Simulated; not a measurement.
# Li3SiBi2, a composed functional: a self-consistent calculation at fixed positions

Program: an electronic-structure code (development build), plane waves with its own PAW datasets. The cell is a known structure type with other elements put in, then strained and with its atoms displaced. It was generated, and needn't be a real material.

## Input

Lengths are in Å, energies in eV and positions fractional. Keys for the starting density, mixing and convergence are left out.

```yaml
crystal:
  lattice:
    - [2.246275, 3.879108, 0.017093]
    - [-2.241125, 3.876135, 0.023735]
    - [-0.010615, 0.037671, 7.095606]
  atoms:
    - { symbol: Li, position: [0.336158, 0.322908, 0.653901] }
    - { symbol: Li, position: [0.666505, 0.679718, 0.348767] }
    - { symbol: Li, position: [0.99248, 0.994006, 0.498036] }
    - { symbol: Si, position: [0.952867, 0.042339, 0.005959] }
    - { symbol: Bi, position: [0.343103, 0.341857, 0.254894] }
    - { symbol: Bi, position: [0.651619, 0.660423, 0.752367] }
kpoints:
  mp_grid: { grid: [5, 5, 3], shift: [0.5, 0.5, 0.5] }
magnetization:
  spin_polarized: false
scf:
  occupations: { method: cold, width: 0.0335 }
  lower_state_search: "off"
hamiltonian:
  pseudopotentials: { kind: paw }
  xc:
    exchange: { pbe: { weight: 1.0, kappa: 0.942, mu: 0.122 } }
    correlation: lda
basis:
  ecutwfc: 420
```

## Result

- Free energy: -25894.4311 eV per cell, -4315.7385 eV per atom (its zero depends on the PAW datasets)
- Energy extrapolated to zero smearing: -25894.4313 eV per cell
- Valence electrons: 43
- k-points at the start of the run: 38
- Spin: not polarised

Electrons near each atom are the smooth valence density's integral over a sphere (radii in Å: Li 1.40, Si 1.40, Bi 1.40). The spheres may overlap, only waves up to 11 Å⁻¹ are summed, and the values aren't ionic charges.

| Atom | Electrons |
|---|---|
| Li 1 | 2.89 |
| Li 2 | 2.90 |
| Li 3 | 2.62 |
| Si 4 | 2.81 |
| Bi 5 | 13.00 |
| Bi 6 | 12.99 |

Long-wave Fourier components of the smooth valence density, as its integral over the cell times exp(-iG·r), in electrons:

| h k l | d, Å | Re | Im |
|---|---|---|---|
| 0 0 1 | 7.095 | -2.73 | -0.12 |
| 1 0 0 | 3.886 | -9.68 | 0.44 |
| 0 1 0 | 3.882 | -8.82 | -0.28 |
| 1 1 0 | 3.877 | -6.24 | 0.21 |
| 0 0 2 | 3.548 | -16.5 | 0.81 |
| 1 1 1 | 3.418 | 14.7 | -0.39 |
| 0 1 1 | 3.417 | -11.8 | -0.13 |
| 1 0 1 | 3.412 | -11.4 | 0.26 |
| 1 0 -1 | 3.405 | 12.7 | 0.96 |
| 0 1 -1 | 3.394 | 12.7 | -0.11 |
| 1 1 -1 | 3.388 | -13.0 | -0.62 |
| 1 1 2 | 2.631 | 10.6 | -0.13 |
| 0 1 2 | 2.629 | 7.30 | -0.42 |
| 1 0 2 | 2.624 | 7.87 | 0.08 |

This state isn't known to be the ground state.
